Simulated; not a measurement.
# Gd2Ga2, PBE: a self-consistent calculation at fixed positions

Program: an electronic-structure code (development build), plane waves with its own PAW datasets. The cell is a known structure type with other elements put in, at an estimated volume. It was generated, and needn't be a real material.

## Input

Lengths are in Å, energies in eV and positions fractional. Keys for the starting density, mixing and convergence are left out.

```yaml
crystal:
  lattice:
    - [2.16535028, 3.75049287, 0.0]
    - [-2.16535028, 3.75049287, 0.0]
    - [0.0, 0.0, 5.23346786]
  atoms:
    - { symbol: Gd, position: [0.3333, 0.3334, 0.25] }
    - { symbol: Gd, position: [0.6666, 0.6667, 0.75] }
    - { symbol: Ga, position: [0.0, 0.0, 0.0] }
    - { symbol: Ga, position: [0.0, 0.0, 0.5] }
kpoints:
  mp_grid: { grid: [5, 5, 4], shift: [0.0, 0.0, 0.5] }
magnetization:
  spin_polarized: true
scf:
  occupations: { method: gaussian, width: 0.0476 }
hamiltonian:
  pseudopotentials: { kind: paw }
  xc: pbe
basis:
  ecutwfc: 420
```

## Result

- Free energy: -26230.8096 eV per cell, -6557.7024 eV per atom (its zero depends on the PAW datasets)
- Energy extrapolated to zero smearing: -26230.8066 eV per cell
- Valence electrons: 62
- k-points at the start of the run: 50 (the crystal's symmetry wasn't imposed)
- Spin: collinear
- Total spin moment of the cell: about 15.1 μB

Electrons near each atom are the smooth valence density's integral over a sphere (radii in Å: Gd 1.40, Ga 1.40). The spheres may overlap, only waves up to 11 Å⁻¹ are summed, and the values aren't ionic charges. The spin moments are the program's own, from other spheres that don't overlap.

| Atom | Electrons | Spin moment, μB |
|---|---|---|
| Gd 1 | 15.86 | 7.05 |
| Gd 2 | 15.86 | 7.05 |
| Ga 3 | 12.43 | 0.04 |
| Ga 4 | 12.43 | 0.04 |

Long-wave Fourier components of the smooth valence density, as its integral over the cell times exp(-iG·r), in electrons:

| h k l | d, Å | Re | Im |
|---|---|---|---|
| 0 1 0 | 3.751 | 8.01 | 0.00 |
| 1 0 0 | 3.751 | 8.01 | 0.00 |
| 1 1 0 | 3.751 | 8.01 | 0.00 |
| 0 1 1 | 3.049 | -18.3 | 0.01 |
| 0 1 -1 | 3.049 | 18.3 | -0.01 |
| 1 0 1 | 3.049 | -18.3 | -0.01 |
| 1 0 -1 | 3.049 | 18.3 | 0.01 |
| 1 1 1 | 3.049 | 18.3 | 0.00 |
| 1 1 -1 | 3.049 | -18.3 | 0.00 |
| 0 0 2 | 2.617 | -1.45 | 0.00 |
| 1 -1 0 | 2.165 | 29.1 | 0.01 |
| 1 2 0 | 2.165 | 29.1 | 0.00 |
| 2 1 0 | 2.165 | 29.1 | 0.00 |
| 0 1 2 | 2.146 | 21.8 | 0.00 |

This state isn't known to be the ground state.
